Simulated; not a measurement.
# Cu2GeZnS4, a composed functional: a self-consistent calculation at fixed positions

Program: an electronic-structure code (development build), plane waves with its own PAW datasets. The cell is a known structure type with other elements put in, at an estimated volume. It was generated, and needn't be a real material.

## Input

Lengths are in Å, energies in eV and positions fractional. Keys for the starting density, mixing and convergence are left out.

```yaml
crystal:
  lattice:
    - [0.0, 5.43368, 0.0]
    - [5.43368, 0.0, 0.0]
    - [2.71684, 2.71684, -5.348849]
  atoms:
    - { symbol: Cu, position: [0.25, 0.75, 0.5] }
    - { symbol: Cu, position: [0.75, 0.25, 0.5] }
    - { symbol: Ge, position: [0.5, 0.5, 0.0] }
    - { symbol: Zn, position: [0.0, 0.0, 0.0] }
    - { symbol: S, position: [0.3794, 0.3794, 0.7526] }
    - { symbol: S, position: [0.6206, 0.132, 0.2474] }
    - { symbol: S, position: [0.868, 0.868, 0.7526] }
    - { symbol: S, position: [0.132, 0.6206, 0.2474] }
kpoints:
  mp_grid: { grid: [4, 4, 4], shift: [0.0, 0.0, 0.5] }
magnetization:
  spin_polarized: false
scf:
  occupations: { method: fermi_dirac }
  lower_state_search: "off"
hamiltonian:
  pseudopotentials: { kind: paw }
  xc: { exchange: { slater: 0.89, rpw86: 0.11 }, correlation: lda }
basis:
  ecutwfc: 420
```

## Result

- Free energy: -24142.4656 eV per cell, -3017.8082 eV per atom (its zero depends on the PAW datasets)
- Energy extrapolated to zero smearing: -24142.4608 eV per cell
- Valence electrons: 88
- k-points at the start of the run: 11
- Spin: not polarised

Electrons near each atom are the smooth valence density's integral over a sphere (radii in Å: Cu 1.40, Ge 1.40, Zn 1.40, S 1.32). The spheres may overlap, only waves up to 11 Å⁻¹ are summed, and the values aren't ionic charges.

| Atom | Electrons |
|---|---|
| Cu 1 | 18.65 |
| Cu 2 | 18.65 |
| Ge 3 | 13.15 |
| Zn 4 | 11.39 |
| S 5 | 5.39 |
| S 6 | 5.39 |
| S 7 | 5.39 |
| S 8 | 5.39 |

Long-wave Fourier components of the smooth valence density, as its integral over the cell times exp(-iG·r), in electrons:

| h k l | d, Å | Re | Im |
|---|---|---|---|
| 0 0 1 | 5.349 | -11.8 | 0.00 |
| 0 1 0 | 4.845 | -1.97 | 0.00 |
| 0 1 1 | 4.845 | -1.97 | 0.00 |
| 1 0 0 | 4.845 | -1.97 | 0.00 |
| 1 0 1 | 4.845 | -1.97 | 0.00 |
| 1 1 1 | 3.842 | -11.9 | 0.00 |
| 1 -1 0 | 3.842 | -11.9 | 0.00 |
| 1 1 0 | 3.121 | 48.0 | 11.1 |
| 1 1 2 | 3.121 | 48.0 | -11.1 |
| 1 -1 1 | 3.121 | 48.0 | 11.1 |
| 1 -1 -1 | 3.121 | 48.0 | -11.1 |
| 0 1 2 | 2.981 | -0.83 | 0.00 |
| 0 1 -1 | 2.981 | -0.83 | 0.00 |
| 1 0 2 | 2.981 | -0.83 | 0.00 |

This state isn't known to be the ground state.
